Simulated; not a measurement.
# ScCu5, PBE: a self-consistent calculation at fixed positions

Program: an electronic-structure code (development build), plane waves with its own PAW datasets. The cell is a known structure type with other elements put in, then strained and with its atoms displaced. It was generated, and needn't be a real material.

## Input

Lengths are in Å, energies in eV and positions fractional. Keys for the starting density, mixing and convergence are left out.

```yaml
crystal:
  lattice:
    - [0.038524, 3.461757, 3.3759]
    - [3.472813, 0.04401, 3.370414]
    - [3.438742, 3.4222, 0.078082]
  atoms:
    - { symbol: Sc, position: [0.094139, 0.971405, 0.937324] }
    - { symbol: Cu, position: [0.197, 0.207874, 0.337519] }
    - { symbol: Cu, position: [0.588072, 0.555901, 0.712662] }
    - { symbol: Cu, position: [0.126485, 0.618962, 0.588996] }
    - { symbol: Cu, position: [0.614093, 0.605865, 0.146053] }
    - { symbol: Cu, position: [0.634562, 0.156972, 0.653672] }
kpoints:
  mp_grid: { grid: [5, 5, 5], shift: [0.0, 0.0, 0.5] }
magnetization:
  spin_polarized: false
scf:
  occupations: { method: fermi_dirac }
  lower_state_search: "off"
hamiltonian:
  pseudopotentials: { kind: paw }
  xc: pbe
basis:
  ecutwfc: 420
```

## Result

- Free energy: -35260.5105 eV per cell, -5876.7517 eV per atom (its zero depends on the PAW datasets)
- Energy extrapolated to zero smearing: -35260.4659 eV per cell
- Valence electrons: 106
- k-points at the start of the run: 63
- Spin: not polarised

Electrons near each atom are the smooth valence density's integral over a sphere (radii in Å: Sc 1.40, Cu 1.40). The spheres may overlap, only waves up to 11 Å⁻¹ are summed, and the values aren't ionic charges.

| Atom | Electrons |
|---|---|
| Sc 1 | 9.80 |
| Cu 2 | 18.66 |
| Cu 3 | 19.34 |
| Cu 4 | 19.04 |
| Cu 5 | 18.98 |
| Cu 6 | 19.32 |

Long-wave Fourier components of the smooth valence density, as its integral over the cell times exp(-iG·r), in electrons:

| h k l | d, Å | Re | Im |
|---|---|---|---|
| 1 1 1 | 3.984 | -17.2 | -2.79 |
| 1 0 0 | 3.924 | -13.6 | 0.06 |
| 0 1 0 | 3.915 | -19.0 | -1.18 |
| 0 0 1 | 3.862 | -18.1 | 13.9 |
| 0 1 1 | 3.436 | -0.73 | 7.74 |
| 1 0 1 | 3.419 | -19.0 | 2.79 |
| 1 1 0 | 3.333 | 9.51 | -8.36 |
| 1 1 2 | 2.425 | 13.5 | 0.50 |
| 1 -1 0 | 2.422 | 16.5 | -7.12 |
| 1 2 1 | 2.418 | 21.1 | 11.8 |
| 2 1 1 | 2.417 | 15.7 | -10.2 |
| 1 0 -1 | 2.367 | 7.61 | 16.7 |
| 0 1 -1 | 2.358 | 8.06 | 13.6 |
| 1 2 2 | 2.083 | 6.04 | -33.8 |

This state isn't known to be the ground state.
